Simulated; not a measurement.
# YOs2Si2, a composed functional: a self-consistent calculation at fixed positions

Program: an electronic-structure code (development build), plane waves with its own PAW datasets. The cell is strained, with displaced atoms. It was generated, and needn't be a real material.

## Input

Lengths are in Å, energies in eV and positions fractional. Keys for the starting density, mixing and convergence are left out.

```yaml
crystal:
  lattice:
    - [-0.120884, 4.168213, 0.062218]
    - [4.268953, -0.120884, 0.072114]
    - [1.989539, 1.950764, -4.766521]
  atoms:
    - { symbol: "Y", position: [0.014471, 0.983632, 0.996128] }
    - { symbol: Os, position: [0.738356, 0.246843, 0.483919] }
    - { symbol: Os, position: [0.261179, 0.757247, 0.48052] }
    - { symbol: Si, position: [0.382467, 0.36546, 0.223607] }
    - { symbol: Si, position: [0.613238, 0.638742, 0.778224] }
kpoints:
  mp_grid: { grid: [3, 3, 2], shift: [0, 0, 0] }
magnetization:
  spin_polarized: false
scf:
  occupations: { method: fermi_dirac }
hamiltonian:
  pseudopotentials: { kind: paw }
  xc:
    exchange: pbe
    correlation: pbe
    exx: [{ coeff: 0.377, omega: 0.632 }, { coeff: 0.138 }]
basis:
  ecutwfc: 420
```

## Result

The hybrid ran on the mesh above. Its free energy and density were then corrected to a 5×5×4 mesh, by adding the change that a PBE run showed between the two meshes.

- Free energy: -27898.5049 eV per cell, -5579.7010 eV per atom (its zero depends on the PAW datasets)
- Valence electrons: 51
- k-points at the start of the run: 10
- Spin: not polarised

Electrons near each atom are the smooth valence density's integral over a sphere (radii in Å: Y 1.40, Os 1.40, Si 1.40). The spheres may overlap, only waves up to 11 Å⁻¹ are summed, and the values aren't ionic charges.

| Atom | Electrons |
|---|---|
| Y 1 | 8.83 |
| Os 2 | 14.97 |
| Os 3 | 14.95 |
| Si 4 | 4.13 |
| Si 5 | 3.86 |

Long-wave Fourier components of the smooth valence density, as its integral over the cell times exp(-iG·r), in electrons:

| h k l | d, Å | Re | Im |
|---|---|---|---|
| 0 0 1 | 4.830 | -16.7 | -2.69 |
| 0 1 0 | 3.951 | 5.04 | 0.72 |
| 1 0 0 | 3.866 | 2.27 | -0.66 |
| 0 1 1 | 3.849 | 2.94 | 0.87 |
| 1 0 1 | 3.779 | 5.11 | -0.31 |
| 1 -1 0 | 3.068 | -11.1 | -1.26 |
| 1 1 1 | 2.895 | -10.5 | -1.60 |
| 0 1 -1 | 2.614 | 4.51 | 0.41 |
| 1 -1 1 | 2.592 | 19.4 | 1.19 |
| 1 -1 -1 | 2.587 | 19.8 | -2.39 |
| 1 0 -1 | 2.586 | 6.17 | -0.63 |
| 1 1 0 | 2.535 | 18.9 | -0.10 |
| 0 1 2 | 2.526 | 4.66 | 0.66 |
| 1 0 2 | 2.509 | 3.86 | -0.33 |

This state isn't known to be the ground state.
